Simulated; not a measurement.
# Na2Tl2, a composed functional: a self-consistent calculation at fixed positions

Program: an electronic-structure code (development build), plane waves with its own PAW datasets. The cell matches entry 1522845 of the Crystallography Open Database, at 1.027 times its volume per atom.

## Input

Lengths are in Å, energies in eV and positions fractional. Keys for the starting density, mixing and convergence are left out.

```yaml
crystal:
  lattice:
    - [0.0, 3.764235, 3.764235]
    - [3.764235, 0.0, 3.764235]
    - [3.764235, 3.764235, 0.0]
  atoms:
    - { symbol: Na, position: [0.125, 0.125, 0.125] }
    - { symbol: Na, position: [0.875, 0.875, 0.875] }
    - { symbol: Tl, position: [0.375, 0.375, 0.375] }
    - { symbol: Tl, position: [0.625, 0.625, 0.625] }
kpoints:
  mp_grid: { grid: [4, 4, 4], shift: [0.0, 0.0, 0.0] }
magnetization:
  spin_polarized: false
scf:
  occupations: { method: fermi_dirac }
  lower_state_search: "off"
hamiltonian:
  pseudopotentials: { kind: paw }
  xc: { exchange: rpbe, correlation: lyp }
basis:
  ecutwfc: 420
```

## Result

- Free energy: -25868.5815 eV per cell, -6467.1454 eV per atom (its zero depends on the PAW datasets)
- Energy extrapolated to zero smearing: -25868.5470 eV per cell
- Valence electrons: 44
- k-points at the start of the run: 8
- Spin: not polarised

Electrons near each atom are the smooth valence density's integral over a sphere (radii in Å: Na 1.40, Tl 1.40). The spheres may overlap, only waves up to 11 Å⁻¹ are summed, and the values aren't ionic charges.

| Atom | Electrons |
|---|---|
| Na 1 | 8.27 |
| Na 2 | 8.27 |
| Tl 3 | 11.32 |
| Tl 4 | 11.32 |

Long-wave Fourier components of the smooth valence density, as its integral over the cell times exp(-iG·r), in electrons:

| h k l | d, Å | Re | Im |
|---|---|---|---|
| 0 0 1 | 4.347 | -2.75 | 0.00 |
| 0 1 0 | 4.347 | -2.75 | 0.00 |
| 1 0 0 | 4.347 | -2.75 | 0.00 |
| 1 1 1 | 4.347 | 2.75 | 0.00 |
| 1 2 1 | 2.662 | -24.5 | 0.00 |
| 2 1 1 | 2.662 | -24.5 | 0.00 |
| 0 1 -1 | 2.662 | 24.5 | 0.00 |
| 1 0 -1 | 2.662 | 24.5 | 0.00 |
| 1 1 2 | 2.662 | -24.5 | 0.00 |
| 1 -1 0 | 2.662 | 24.5 | 0.00 |
| 0 1 2 | 2.270 | -1.56 | 0.00 |
| 0 2 1 | 2.270 | -1.56 | 0.00 |
| 1 0 2 | 2.270 | -1.56 | 0.00 |
| 1 2 2 | 2.270 | -1.56 | 0.00 |

This state isn't known to be the ground state.
